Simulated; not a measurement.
# SeBi, r2SCAN: a self-consistent calculation at fixed positions

Program: an electronic-structure code (development build), plane waves with its own PAW datasets. The cell is a known structure type with other elements put in, then strained and with its atoms displaced. It was generated, and needn't be a real material.

## Input

Lengths are in Å, energies in eV and positions fractional. Keys for the starting density, mixing and convergence are left out.

```yaml
crystal:
  lattice:
    - [-0.033871, 3.025305, 3.038071]
    - [2.925903, 0.028151, 2.976049]
    - [3.000419, 3.037799, -0.046366]
  atoms:
    - { symbol: Se, position: [0.514441, 0.59476, 0.454679] }
    - { symbol: Bi, position: [0.128968, 0.909704, 0.022444] }
kpoints:
  mp_grid: { grid: [5, 5, 5], shift: [0.0, 0.5, 0.5] }
magnetization:
  spin_polarized: false
scf:
  occupations: { method: fermi_dirac, width: 0.0487 }
  lower_state_search: "off"
hamiltonian:
  pseudopotentials: { kind: paw }
  xc: r2scan
basis:
  ecutwfc: 500
```

## Result

- Free energy: -17888.7852 eV per cell, -8944.3926 eV per atom (its zero depends on the PAW datasets)
- Energy extrapolated to zero smearing: -17888.7804 eV per cell
- Valence electrons: 31
- k-points at the start of the run: 63
- Spin: not polarised

Electrons near each atom are the smooth valence density's integral over a sphere (radii in Å: Se 1.40, Bi 1.40). The spheres may overlap, only waves up to 11 Å⁻¹ are summed, and the values aren't ionic charges.

| Atom | Electrons |
|---|---|
| Se 1 | 15.14 |
| Bi 2 | 12.85 |

Long-wave Fourier components of the smooth valence density, as the integral over the cell of the density times exp(-iG·r), in electrons:

| h k l | d, Å | Re | Im |
|---|---|---|---|
| 0 0 1 | 3.526 | -2.37 | -4.64 |
| 1 0 0 | 3.506 | -5.57 | -5.52 |
| 1 1 1 | 3.454 | -2.52 | 1.25 |
| 0 1 0 | 3.411 | -2.23 | 11.3 |
| 1 1 0 | 3.029 | 16.2 | -8.86 |
| 1 0 1 | 3.017 | 15.4 | -4.30 |
| 0 1 1 | 2.978 | 17.4 | -0.12 |
| 1 0 -1 | 2.163 | 11.8 | -6.23 |
| 2 1 1 | 2.143 | 9.19 | -8.57 |
| 1 1 2 | 2.134 | 12.6 | -3.46 |
| 0 1 -1 | 2.132 | 8.98 | -3.17 |
| 1 -1 0 | 2.105 | 8.04 | -0.76 |
| 1 2 1 | 2.086 | 9.04 | -5.92 |
| 2 1 0 | 1.842 | -3.30 | 1.70 |

This state isn't known to be the ground state.
